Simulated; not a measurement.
# CH4, r2SCAN: a self-consistent calculation at fixed positions

Program: an electronic-structure code (development build), plane waves with its own PAW datasets. The system is an isolated atom, molecule or cluster in a periodic box.

## Input

Lengths are in Å, energies in eV and positions fractional. Keys for the starting density, mixing and convergence are left out.

```yaml
crystal:
  lattice:
    - [10.973377, 0.0, 0.0]
    - [0.0, 10.861451, 0.0]
    - [0.0, 0.0, 10.899081]
  atoms:
    - { symbol: C, position: [0.486558207, 0.502599709, 0.491006824] }
    - { symbol: H, position: [0.486882534, 0.427029386, 0.425555016] }
    - { symbol: H, position: [0.57732625, 0.544906388, 0.493023513] }
    - { symbol: H, position: [0.42267375, 0.572970614, 0.460927513] }
    - { symbol: H, position: [0.466460656, 0.467091883, 0.574444984] }
kpoints:
  mp_grid: { grid: [1, 1, 1], shift: [0.0, 0.0, 0.0] }
magnetization:
  spin_polarized: false
scf:
  occupations: { method: fixed }
  lower_state_search: "off"
hamiltonian:
  pseudopotentials: { kind: paw }
  xc: r2scan
basis:
  ecutwfc: 500
```

## Result

- Free energy: -316.5748 eV per cell, -63.3150 eV per atom (its zero depends on the PAW datasets)
- Valence electrons: 8
- k-points at the start of the run: 1
- Spin: not polarised

Electrons near each atom are the smooth valence density's integral over a sphere (radii in Å: C 1.06, H 0.66). The spheres may overlap, only waves up to 11 Å⁻¹ are summed, and the values aren't ionic charges.

| Atom | Electrons |
|---|---|
| C 1 | 4.69 |
| H 2 | 0.88 |
| H 3 | 0.87 |
| H 4 | 0.88 |
| H 5 | 0.98 |

Long-wave Fourier components of the smooth valence density, as its integral over the cell times exp(-iG·r), in electrons:

| h k l | d, Å | Re | Im |
|---|---|---|---|
| 1 0 0 | 10.973 | -7.46 | -0.60 |
| 0 0 1 | 10.899 | -7.48 | -0.49 |
| 0 1 0 | 10.861 | -7.47 | 0.14 |
| 1 0 1 | 7.733 | 6.93 | 1.00 |
| 1 0 -1 | 7.733 | 7.02 | 0.09 |
| 1 1 0 | 7.720 | 6.97 | 0.48 |
| 1 -1 0 | 7.720 | 6.96 | 0.61 |
| 0 1 1 | 7.694 | 7.00 | 0.25 |
| 0 1 -1 | 7.694 | 6.97 | -0.60 |
| 1 1 1 | 6.300 | -6.49 | -0.81 |
| 1 1 -1 | 6.300 | -6.56 | 0.04 |
| 1 -1 1 | 6.300 | -6.48 | -0.95 |
| 1 -1 -1 | 6.300 | -6.55 | -0.25 |
| 2 0 0 | 5.487 | 6.06 | 1.07 |

This state isn't known to be the ground state.
